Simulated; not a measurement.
# LuSb, a composed functional: a self-consistent calculation at fixed positions

Program: an electronic-structure code (development build), plane waves with its own PAW datasets. The cell is a known structure type with other elements put in, then strained and with its atoms displaced. It was generated, and needn't be a real material.

## Input

Lengths are in Å, energies in eV and positions fractional. Keys for the starting density, mixing and convergence are left out.

```yaml
crystal:
  lattice:
    - [0.002508, 3.142769, 3.0341]
    - [3.108335, -0.058447, 3.095055]
    - [3.039626, 3.135014, 0.010263]
  atoms:
    - { symbol: Lu, position: [0.040495, 0.972178, 0.978297] }
    - { symbol: Sb, position: [0.530909, 0.476961, 0.4061] }
kpoints:
  mp_grid: { grid: [5, 5, 5], shift: [0.0, 0.0, 0.0] }
magnetization:
  spin_polarized: false
scf:
  occupations: { method: fermi_dirac }
  lower_state_search: "off"
hamiltonian:
  pseudopotentials: { kind: paw }
  xc: { exchange: { b88: 0.43, rpw86: 0.57 }, correlation: pbe }
basis:
  ecutwfc: 420
```

## Result

- Free energy: -21311.2317 eV per cell, -10655.6158 eV per atom (its zero depends on the PAW datasets)
- Energy extrapolated to zero smearing: -21311.2275 eV per cell
- Valence electrons: 40
- k-points at the start of the run: 63
- Spin: not polarised

Electrons near each atom are the smooth valence density's integral over a sphere (radii in Å: Lu 1.40, Sb 1.40). The spheres may overlap, only waves up to 11 Å⁻¹ are summed, and the values aren't ionic charges.

| Atom | Electrons |
|---|---|
| Lu 1 | 22.80 |
| Sb 2 | 13.34 |

Long-wave Fourier components of the smooth valence density, as its integral over the cell times exp(-iG·r), in electrons:

| h k l | d, Å | Re | Im |
|---|---|---|---|
| 0 1 0 | 3.651 | 8.36 | 1.79 |
| 1 1 1 | 3.562 | 9.96 | -4.23 |
| 1 0 0 | 3.555 | 8.09 | -2.74 |
| 0 0 1 | 3.544 | 10.1 | -3.15 |
| 1 0 1 | 3.167 | 26.1 | 1.52 |
| 0 1 1 | 3.072 | 23.2 | 11.4 |
| 1 1 0 | 3.058 | 26.3 | -1.82 |
| 1 -1 0 | 2.228 | 18.8 | -7.98 |
| 0 1 -1 | 2.218 | 19.8 | -2.29 |
| 1 2 1 | 2.193 | 18.3 | 7.23 |
| 2 1 1 | 2.183 | 19.5 | -0.50 |
| 1 1 2 | 2.182 | 16.2 | 8.45 |
| 1 0 -1 | 2.143 | 16.9 | -9.56 |
| 1 -1 1 | 1.922 | 6.26 | -4.81 |

This state isn't known to be the ground state.
